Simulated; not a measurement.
# PtCu3, a composed functional: a self-consistent calculation at fixed positions

Program: an electronic-structure code (development build), plane waves with its own PAW datasets. The cell is disordered. It was generated, and needn't be a real material.

## Input

Lengths are in Å, energies in eV and positions fractional. Keys for the starting density, mixing and convergence are left out.

```yaml
crystal:
  lattice:
    - [4.220705, -0.825934, 0.394197]
    - [0.405573, 3.630244, -0.031742]
    - [0.688188, 0.675746, 3.666673]
  atoms:
    - { symbol: Pt, position: [0.248687, 0.864548, 0.84255] }
    - { symbol: Cu, position: [0.737679, 0.117627, 0.990629] }
    - { symbol: Cu, position: [0.379369, 0.450011, 0.364207] }
    - { symbol: Cu, position: [0.871399, 0.682201, 0.489019] }
kpoints:
  mp_grid: { grid: [4, 5, 5], shift: [0.0, 0.5, 0.5] }
magnetization:
  spin_polarized: false
scf:
  occupations: { method: fermi_dirac, width: 0.0642 }
  lower_state_search: "off"
hamiltonian:
  pseudopotentials: { kind: paw }
  xc: { exchange: r2scan, correlation: pbe }
basis:
  ecutwfc: 500
```

## Result

- Free energy: -32425.6925 eV per cell, -8106.4231 eV per atom (its zero depends on the PAW datasets)
- Energy extrapolated to zero smearing: -32425.6844 eV per cell
- Valence electrons: 75
- k-points at the start of the run: 51
- Spin: not polarised

Electrons near each atom are the smooth valence density's integral over a sphere (radii in Å: Pt 1.40, Cu 1.40). The spheres may overlap, only waves up to 11 Å⁻¹ are summed, and the values aren't ionic charges.

| Atom | Electrons |
|---|---|
| Pt 1 | 17.19 |
| Cu 2 | 18.76 |
| Cu 3 | 18.83 |
| Cu 4 | 18.77 |

Long-wave Fourier components of the smooth valence density, as its integral over the cell times exp(-iG·r), in electrons:

| h k l | d, Å | Re | Im |
|---|---|---|---|
| 1 0 0 | 4.165 | -1.73 | 3.16 |
| 0 0 1 | 3.603 | -3.37 | -1.43 |
| 0 1 0 | 3.556 | -1.51 | 8.28 |
| 1 0 1 | 3.146 | -2.58 | 12.0 |
| 1 -1 0 | 2.900 | 0.00 | -4.35 |
| 0 1 1 | 2.855 | 20.7 | 1.61 |
| 1 1 0 | 2.543 | 8.91 | 20.9 |
| 1 1 1 | 2.466 | 33.1 | -2.58 |
| 1 0 -1 | 2.437 | -4.09 | -1.78 |
| 0 1 -1 | 2.296 | 31.8 | -28.4 |
| 1 -1 1 | 2.260 | -17.2 | -0.48 |
| 1 -1 -1 | 2.258 | -31.3 | 27.8 |
| 2 0 0 | 2.082 | -18.3 | 21.5 |
| 2 0 1 | 2.040 | -5.26 | -27.6 |

This state isn't known to be the ground state.
